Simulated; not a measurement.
# Ca2H2Se2, r2SCAN: a self-consistent calculation at fixed positions

Program: an electronic-structure code (development build), plane waves with its own PAW datasets. The cell is a known structure type with other elements put in, then strained and with its atoms displaced. It was generated, and needn't be a real material.

## Input

Lengths are in Å, energies in eV and positions fractional. Keys for the starting density, mixing and convergence are left out.

```yaml
crystal:
  lattice:
    - [3.740841, -0.044676, 0.074946]
    - [-0.044676, 3.649428, 0.007784]
    - [0.164602, 0.017095, 8.230962]
  atoms:
    - { symbol: Ca, position: [0.991063, 0.5048, 0.192604] }
    - { symbol: Ca, position: [0.45178, 0.011468, 0.854681] }
    - { symbol: H, position: [0.95536, 7.8e-05, 0.019391] }
    - { symbol: H, position: [0.487454, 0.497627, 0.014911] }
    - { symbol: Se, position: [0.068746, 0.537974, 0.677269] }
    - { symbol: Se, position: [0.552027, 0.984172, 0.322479] }
kpoints:
  mp_grid: { grid: [5, 5, 3], shift: [0.0, 0.5, 0.5] }
magnetization:
  spin_polarized: false
scf:
  occupations: { method: fermi_dirac }
  lower_state_search: "off"
hamiltonian:
  pseudopotentials: { kind: paw }
  xc: r2scan
basis:
  ecutwfc: 500
```

## Result

- Free energy: -14635.5326 eV per cell, -2439.2554 eV per atom (its zero depends on the PAW datasets)
- Energy extrapolated to zero smearing: -14635.4488 eV per cell
- Valence electrons: 54
- k-points at the start of the run: 38
- Spin: not polarised

Electrons near each atom are the smooth valence density's integral over a sphere (radii in Å: Ca 1.40, H 0.66, Se 1.40). The spheres may overlap, only waves up to 11 Å⁻¹ are summed, and the values aren't ionic charges.

| Atom | Electrons |
|---|---|
| Ca 1 | 8.60 |
| Ca 2 | 8.52 |
| H 3 | 0.65 |
| H 4 | 0.66 |
| Se 5 | 14.88 |
| Se 6 | 14.99 |

Long-wave Fourier components of the smooth valence density, as its integral over the cell times exp(-iG·r), in electrons:

| h k l | d, Å | Re | Im |
|---|---|---|---|
| 0 0 1 | 8.226 | -2.69 | -1.55 |
| 0 0 2 | 4.113 | -21.0 | 1.75 |
| 1 0 0 | 3.738 | -0.22 | -2.64 |
| 0 1 0 | 3.649 | 0.24 | 3.82 |
| 1 0 1 | 3.455 | 8.47 | 8.80 |
| 1 0 -1 | 3.353 | -10.9 | -9.43 |
| 0 1 1 | 3.341 | 0.52 | -12.0 |
| 0 1 -1 | 3.329 | 2.35 | 8.14 |
| 1 0 2 | 2.823 | -6.79 | -22.8 |
| 0 0 3 | 2.742 | 12.0 | 4.16 |
| 0 1 2 | 2.736 | 3.94 | 22.1 |
| 0 1 -2 | 2.723 | 0.82 | -26.3 |
| 1 0 -2 | 2.713 | 1.84 | 24.0 |
| 1 -1 0 | 2.643 | -27.0 | 4.00 |

This state isn't known to be the ground state.
